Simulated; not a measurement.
# Pd3LiEu, PBE: a self-consistent calculation at fixed positions

Program: an electronic-structure code (development build), plane waves with its own PAW datasets. The cell is a known structure type with other elements put in, at an estimated volume. It was generated, and needn't be a real material.

## Input

Lengths are in Å, energies in eV and positions fractional. Keys for the starting density, mixing and convergence are left out.

```yaml
crystal:
  lattice:
    - [4.23901663, 0.0, 0.0]
    - [0.0, 4.23901663, 0.0]
    - [0.0, 0.0, 4.23901663]
  atoms:
    - { symbol: Pd, position: [0.5, 0.0, 0.0], spin: 1.0 }
    - { symbol: Pd, position: [0.0, 0.5, 0.0], spin: -1.0 }
    - { symbol: Pd, position: [0.0, 0.0, 0.5], spin: 1.0 }
    - { symbol: Li, position: [0.0, 0.0, 0.0] }
    - { symbol: Eu, position: [0.5, 0.5, 0.5], spin: -7.0 }
kpoints:
  mp_grid: { grid: [4, 4, 4], shift: [0.5, 0.5, 0.5] }
magnetization:
  spin_polarized: true
scf:
  occupations: { method: fermi_dirac }
hamiltonian:
  pseudopotentials: { kind: paw }
  xc: pbe
basis:
  ecutwfc: 420
```

## Result

- Free energy: -29891.2568 eV per cell, -5978.2514 eV per atom (its zero depends on the PAW datasets)
- Energy extrapolated to zero smearing: -29891.1707 eV per cell
- Valence electrons: 74
- k-points at the start of the run: 6
- Spin: collinear
- Total spin moment of the cell: about -6.5 μB

Electrons near each atom are the smooth valence density's integral over a sphere (radii in Å: Pd 1.40, Li 1.40, Eu 1.40). The spheres may overlap, only waves up to 11 Å⁻¹ are summed, and the values aren't ionic charges. The spin moments are the program's own, from other spheres that don't overlap.

| Atom | Electrons | Spin moment, μB |
|---|---|---|
| Pd 1 | 17.41 | 0.02 |
| Pd 2 | 17.41 | 0.02 |
| Pd 3 | 17.41 | 0.02 |
| Li 4 | 5.62 | 0.00 |
| Eu 5 | 14.90 | -6.45 |

Long-wave Fourier components of the smooth valence density, as its integral over the cell times exp(-iG·r), in electrons:

| h k l | d, Å | Re | Im |
|---|---|---|---|
| 0 0 1 | 4.239 | 4.31 | 0.00 |
| 0 1 0 | 4.239 | 4.31 | 0.00 |
| 1 0 0 | 4.239 | 4.31 | 0.00 |
| 0 1 1 | 2.997 | -0.09 | 0.00 |
| 0 1 -1 | 2.997 | -0.09 | 0.00 |
| 1 0 1 | 2.997 | -0.09 | 0.00 |
| 1 0 -1 | 2.997 | -0.09 | 0.00 |
| 1 1 0 | 2.997 | -0.09 | 0.00 |
| 1 -1 0 | 2.997 | -0.09 | 0.00 |
| 1 1 1 | 2.447 | -35.0 | 0.00 |
| 1 1 -1 | 2.447 | -35.0 | 0.00 |
| 1 -1 1 | 2.447 | -35.0 | 0.00 |
| 1 -1 -1 | 2.447 | -35.0 | 0.00 |
| 0 0 2 | 2.119 | 32.1 | 0.00 |

This state isn't known to be the ground state.
